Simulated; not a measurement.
# Cl2Zr, HSE06: a self-consistent calculation at fixed positions

Program: an electronic-structure code (development build), plane waves with its own PAW datasets. The cell is a crystal's, with a point defect. It was generated, and needn't be a real material.

## Input

Lengths are in Å, energies in eV and positions fractional. Keys for the starting density, mixing and convergence are left out.

```yaml
crystal:
  lattice:
    - [1.59987, 2.928313, -0.01442]
    - [-1.64096, 2.952036, 0.025572]
    - [-0.090524, -1.943337, 8.523424]
  atoms:
    - { symbol: Cl, position: [0.391475, 0.371302, 0.115888] }
    - { symbol: Cl, position: [0.598811, 0.620197, 0.886246] }
    - { symbol: Zr, position: [0.857291, 0.853428, 0.624408] }
kpoints:
  mp_grid: { grid: [4, 4, 1], shift: [0, 0, 0] }
magnetization:
  spin_polarized: false
scf:
  occupations: { method: gaussian, width: 0.114 }
hamiltonian:
  pseudopotentials: { kind: paw }
  xc: hse06
basis:
  ecutwfc: 420
```

## Result

The hybrid ran on the mesh above. Its free energy and density were then corrected to a 6×6×2 mesh, by adding the change that a PBE run showed between the two meshes.

- Free energy: -6345.1863 eV per cell, -2115.0621 eV per atom (its zero depends on the PAW datasets)
- Valence electrons: 26
- k-points at the start of the run: 10
- Spin: not polarised

Electrons near each atom are the smooth valence density's integral over a sphere (radii in Å: Cl 1.28, Zr 1.40). The spheres may overlap, only waves up to 11 Å⁻¹ are summed, and the values aren't ionic charges.

| Atom | Electrons |
|---|---|
| Cl 1 | 6.03 |
| Cl 2 | 6.11 |
| Zr 3 | 9.69 |

Long-wave Fourier components of the smooth valence density, as its integral over the cell times exp(-iG·r), in electrons:

| h k l | d, Å | Re | Im |
|---|---|---|---|
| 0 0 1 | 8.525 | 2.17 | 7.40 |
| 0 0 2 | 4.263 | 1.07 | -8.25 |
| 1 1 -1 | 2.920 | 1.06 | -3.01 |
| 1 1 0 | 2.867 | -0.36 | 5.22 |
| 0 1 0 | 2.845 | -1.33 | 3.98 |
| 0 0 3 | 2.842 | 0.32 | 4.30 |
| 1 0 0 | 2.798 | -1.68 | 3.79 |
| 0 1 -1 | 2.772 | 0.36 | -5.12 |
| 1 0 -1 | 2.766 | -0.59 | -5.16 |
| 1 1 -2 | 2.667 | -10.2 | -1.60 |
| 0 1 1 | 2.630 | -10.4 | -0.74 |
| 1 0 1 | 2.562 | -9.93 | -0.64 |
| 1 1 1 | 2.553 | 1.52 | -3.81 |
| 1 0 -2 | 2.491 | -0.96 | 2.86 |

This state isn't known to be the ground state.
